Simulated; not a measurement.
# H2Y, a composed functional +U: a self-consistent calculation at fixed positions

Program: an electronic-structure code (development build), plane waves with its own PAW datasets. The cell is strained, with displaced atoms. It was generated, and needn't be a real material.

## Input

Lengths are in Å, energies in eV and positions fractional. Keys for the starting density, mixing and convergence are left out.

```yaml
crystal:
  lattice:
    - [-0.010233, 2.554116, 2.599983]
    - [2.445079, -0.016792, 2.606541]
    - [2.424743, 2.54034, 0.003544]
  atoms:
    - { symbol: H, position: [0.226481, 0.188592, 0.18522] }
    - { symbol: H, position: [0.75186, 0.714496, 0.789629] }
    - { symbol: "Y", position: [0.019312, 0.022908, 0.982978] }
kpoints:
  mp_grid: { grid: [6, 6, 6], shift: [0.0, 0.0, 0.0] }
magnetization:
  spin_polarized: false
scf:
  occupations: { method: fermi_dirac, width: 0.0226 }
  lower_state_search: "off"
hamiltonian:
  pseudopotentials: { kind: paw }
  xc:
    exchange: { pbe: { weight: 1.0, kappa: 1.238, mu: 0.2429 } }
    correlation: pbe
  hubbard:
    projectors: all-electron-ortho-atomic
    sites: [{ species: "Y", l: d, u_eff: 2.08 }]
basis:
  ecutwfc: 420
```

## Result

- Free energy: -3899.5805 eV per cell, -1299.8602 eV per atom (its zero depends on the PAW datasets)
- Energy extrapolated to zero smearing: -3899.5801 eV per cell
- Valence electrons: 13
- k-points at the start of the run: 112
- Spin: not polarised

Electrons near each atom are the smooth valence density's integral over a sphere (radii in Å: H 0.66, Y 1.40). The spheres may overlap, only waves up to 11 Å⁻¹ are summed, and the values aren't ionic charges.

| Atom | Electrons |
|---|---|
| H 1 | 0.79 |
| H 2 | 0.74 |
| Y 3 | 9.10 |

Eigenvalues of the Hubbard occupation matrices (for one spin):

- Y 3 4d: 0.17 0.18 0.23 0.24 0.29

Long-wave Fourier components of the smooth valence density, as the integral over the cell of the density times exp(-iG·r), in electrons:

| h k l | d, Å | Re | Im |
|---|---|---|---|
| 0 1 0 | 2.938 | 5.18 | -0.69 |
| 1 0 0 | 2.928 | 5.19 | -0.61 |
| 1 1 1 | 2.912 | 4.30 | -1.06 |
| 0 0 1 | 2.906 | 5.52 | 0.58 |
| 1 1 0 | 2.602 | 3.00 | -1.69 |
| 1 0 1 | 2.555 | 3.07 | -0.25 |
| 0 1 1 | 2.440 | 2.93 | -0.61 |
| 0 1 -1 | 1.824 | 3.16 | -0.39 |
| 2 1 1 | 1.822 | 2.91 | -0.21 |
| 1 2 1 | 1.783 | 2.64 | -0.10 |
| 1 0 -1 | 1.776 | 3.00 | -0.51 |
| 1 -1 0 | 1.776 | 3.05 | -0.15 |
| 1 1 2 | 1.754 | 2.62 | 0.23 |
| 1 2 0 | 1.561 | 1.22 | -0.64 |

This state isn't known to be the ground state.
